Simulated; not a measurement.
# Te6Rb2Hf2Ag2, PBE: a self-consistent calculation at fixed positions

Program: an electronic-structure code (development build), plane waves with its own PAW datasets. The cell is strained, with displaced atoms. It was generated, and needn't be a real material.

## Input

Lengths are in Å, energies in eV and positions fractional. Keys for the starting density, mixing and convergence are left out.

```yaml
crystal:
  lattice:
    - [8.820361, 0.047749, 0.046143]
    - [0.022378, 4.285047, -0.031986]
    - [-3.85037, -0.097856, 9.927047]
  atoms:
    - { symbol: Te, position: [0.121512, 0.779046, 0.84692] }
    - { symbol: Te, position: [0.879649, 0.203801, 0.114316] }
    - { symbol: Rb, position: [0.760197, 0.211842, 0.721595] }
    - { symbol: Rb, position: [0.259263, 0.763614, 0.296792] }
    - { symbol: Te, position: [0.453501, 0.295061, 0.112629] }
    - { symbol: Te, position: [0.578921, 0.756711, 0.860298] }
    - { symbol: Hf, position: [0.706514, 0.723082, 0.179584] }
    - { symbol: Hf, position: [0.316598, 0.249765, 0.841598] }
    - { symbol: Te, position: [0.740238, 0.75247, 0.439193] }
    - { symbol: Te, position: [0.269496, 0.268852, 0.572656] }
    - { symbol: Ag, position: [0.07848, 0.782191, 0.603593] }
    - { symbol: Ag, position: [0.915757, 0.236298, 0.384925] }
kpoints:
  mp_grid: { grid: [3, 4, 2], shift: [0.0, 0.0, 0.0] }
magnetization:
  spin_polarized: false
scf:
  occupations: { method: fermi_dirac }
  lower_state_search: "off"
hamiltonian:
  pseudopotentials: { kind: paw }
  xc: pbe
basis:
  ecutwfc: 420
```

## Result

- Free energy: -95045.9118 eV per cell, -7920.4927 eV per atom (its zero depends on the PAW datasets)
- Energy extrapolated to zero smearing: -95045.9039 eV per cell
- Valence electrons: 204
- k-points at the start of the run: 14
- Spin: not polarised

Electrons near each atom are the smooth valence density's integral over a sphere (radii in Å: Te 1.40, Rb 1.40, Hf 1.40, Ag 1.40). The spheres may overlap, only waves up to 11 Å⁻¹ are summed, and the values aren't ionic charges.

| Atom | Electrons |
|---|---|
| Te 1 | 14.38 |
| Te 2 | 14.21 |
| Rb 3 | 7.50 |
| Rb 4 | 7.46 |
| Te 5 | 14.30 |
| Te 6 | 14.18 |
| Hf 7 | 23.91 |
| Hf 8 | 23.96 |
| Te 9 | 14.26 |
| Te 10 | 14.23 |
| Ag 11 | 18.21 |
| Ag 12 | 18.09 |

Long-wave Fourier components of the smooth valence density, as its integral over the cell times exp(-iG·r), in electrons:

| h k l | d, Å | Re | Im |
|---|---|---|---|
| 0 0 1 | 9.946 | 5.78 | 2.93 |
| 1 0 0 | 8.240 | 6.29 | 4.54 |
| 1 0 -1 | 7.873 | -88.6 | 3.04 |
| 1 0 1 | 5.460 | 18.9 | -0.52 |
| 1 0 -2 | 5.146 | -3.79 | -0.32 |
| 0 0 2 | 4.973 | -13.8 | 2.81 |
| 2 0 -1 | 4.402 | -12.4 | 0.93 |
| 0 1 0 | 4.285 | 4.37 | 0.45 |
| 2 0 0 | 4.120 | -32.4 | 4.53 |
| 0 1 -1 | 3.957 | -5.92 | -13.1 |
| 2 0 -2 | 3.937 | 19.5 | 9.97 |
| 0 1 1 | 3.913 | 0.81 | -0.58 |
| 1 1 0 | 3.808 | -16.8 | 3.68 |
| 1 -1 0 | 3.794 | 39.2 | -3.23 |

This state isn't known to be the ground state.
